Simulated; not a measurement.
# HoLi, PBE0: a self-consistent calculation at fixed positions

Program: an electronic-structure code (development build), plane waves with its own PAW datasets. The cell is a known structure type with other elements put in, at an estimated volume. It was generated, and needn't be a real material.

## Input

Lengths are in Å, energies in eV and positions fractional. Keys for the starting density, mixing and convergence are left out.

```yaml
crystal:
  lattice:
    - [0.0, 2.59815989, 2.59815989]
    - [2.59815989, 0.0, 2.59815989]
    - [2.59815989, 2.59815989, 0.0]
  atoms:
    - { symbol: Ho, position: [0.5, 0.5, 0.5], spin: 4.0 }
    - { symbol: Li, position: [0.0, 0.0, 0.0] }
kpoints:
  mp_grid: { grid: [6, 6, 6], shift: [0, 0, 0] }
magnetization:
  spin_polarized: true
scf:
  occupations: { method: fermi_dirac, width: 0.0262 }
hamiltonian:
  pseudopotentials: { kind: paw }
  xc: pbe0
basis:
  ecutwfc: 420
```

## Result

- Free energy: -11520.6341 eV per cell, -5760.3170 eV per atom (its zero depends on the PAW datasets)
- Energy extrapolated to zero smearing: -11520.6340 eV per cell
- Valence electrons: 24
- k-points at the start of the run: 16
- Spin: collinear
- Total spin moment of the cell: about 5.6 μB

Electrons near each atom are the smooth valence density's integral over a sphere (radii in Å: Ho 1.40, Li 1.40). The spheres may overlap, only waves up to 11 Å⁻¹ are summed, and the values aren't ionic charges. The spin moments are the program's own, from other spheres that don't overlap.

| Atom | Electrons | Spin moment, μB |
|---|---|---|
| Ho 1 | 18.93 | 4.36 |
| Li 2 | 3.31 | 0.31 |

Long-wave Fourier components of the smooth valence density, as its integral over the cell times exp(-iG·r), in electrons:

| h k l | d, Å | Re | Im |
|---|---|---|---|
| 0 0 1 | 3.000 | -11.5 | 0.00 |
| 0 1 0 | 3.000 | -11.5 | 0.00 |
| 1 0 0 | 3.000 | -11.5 | 0.00 |
| 1 1 1 | 3.000 | -11.5 | 0.00 |
| 0 1 1 | 2.598 | 13.6 | 0.00 |
| 1 0 1 | 2.598 | 13.6 | 0.00 |
| 1 1 0 | 2.598 | 13.6 | 0.00 |
| 0 1 -1 | 1.837 | 9.74 | 0.00 |
| 1 0 -1 | 1.837 | 9.73 | 0.00 |
| 1 1 2 | 1.837 | 9.74 | 0.00 |
| 1 2 1 | 1.837 | 9.74 | 0.00 |
| 1 -1 0 | 1.837 | 9.74 | 0.00 |
| 2 1 1 | 1.837 | 9.74 | 0.00 |
| 0 1 2 | 1.567 | -5.16 | 0.00 |

This state isn't known to be the ground state. A hybrid can settle in a wrong state on a partly filled d or f shell, so these values are doubtful.
